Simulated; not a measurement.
# Sb2Na6, PBE: a self-consistent calculation at fixed positions

Program: an electronic-structure code (development build), plane waves with its own PAW datasets. The cell is a known structure type with other elements put in, at an estimated volume. It was generated, and needn't be a real material.

## Input

Lengths are in Å, energies in eV and positions fractional. Keys for the starting density, mixing and convergence are left out.

```yaml
crystal:
  lattice:
    - [5.215276, 0.0, 0.0]
    - [-2.607638, 4.516565, 0.0]
    - [0.0, 0.0, 9.212607]
  atoms:
    - { symbol: Sb, position: [0.3333, 0.6667, 0.25] }
    - { symbol: Sb, position: [0.6666, 0.3333, 0.75] }
    - { symbol: Na, position: [0.0, 0.0, 0.25] }
    - { symbol: Na, position: [0.0, 0.0, 0.75] }
    - { symbol: Na, position: [0.3333, 0.6667, 0.583] }
    - { symbol: Na, position: [0.6666, 0.3333, 0.083] }
    - { symbol: Na, position: [0.3333, 0.6667, 0.917] }
    - { symbol: Na, position: [0.6667, 0.3334, 0.417] }
kpoints:
  mp_grid: { grid: [4, 4, 2], shift: [0.0, 0.0, 0.0] }
magnetization:
  spin_polarized: false
scf:
  occupations: { method: fermi_dirac }
  lower_state_search: "off"
hamiltonian:
  pseudopotentials: { kind: paw }
  xc: pbe
basis:
  ecutwfc: 420
```

## Result

- Free energy: -21890.8453 eV per cell, -2736.3557 eV per atom (its zero depends on the PAW datasets)
- Energy extrapolated to zero smearing: -21890.8423 eV per cell
- Valence electrons: 84
- k-points at the start of the run: 20
- Spin: not polarised

Electrons near each atom are the smooth valence density's integral over a sphere (radii in Å: Sb 1.40, Na 1.40). The spheres may overlap, only waves up to 11 Å⁻¹ are summed, and the values aren't ionic charges.

| Atom | Electrons |
|---|---|
| Sb 1 | 13.19 |
| Sb 2 | 13.19 |
| Na 3 | 8.34 |
| Na 4 | 8.34 |
| Na 5 | 8.28 |
| Na 6 | 8.28 |
| Na 7 | 8.28 |
| Na 8 | 8.28 |

Long-wave Fourier components of the smooth valence density, as its integral over the cell times exp(-iG·r), in electrons:

| h k l | d, Å | Re | Im |
|---|---|---|---|
| 0 0 2 | 4.606 | -23.8 | 0.00 |
| 0 1 0 | 4.517 | -11.8 | 0.00 |
| 1 0 0 | 4.517 | -11.8 | -0.01 |
| 1 -1 0 | 4.517 | -11.8 | -0.01 |
| 0 1 1 | 4.055 | 6.51 | 0.00 |
| 0 1 -1 | 4.055 | -6.51 | 0.00 |
| 1 0 1 | 4.055 | -6.51 | -0.01 |
| 1 0 -1 | 4.055 | 6.51 | 0.00 |
| 1 -1 1 | 4.055 | 6.51 | 0.00 |
| 1 -1 -1 | 4.055 | -6.51 | 0.00 |
| 0 1 2 | 3.225 | -11.2 | 0.00 |
| 0 1 -2 | 3.225 | -11.2 | 0.00 |
| 1 0 2 | 3.225 | -11.2 | 0.01 |
| 1 0 -2 | 3.225 | -11.2 | 0.00 |

This state isn't known to be the ground state.
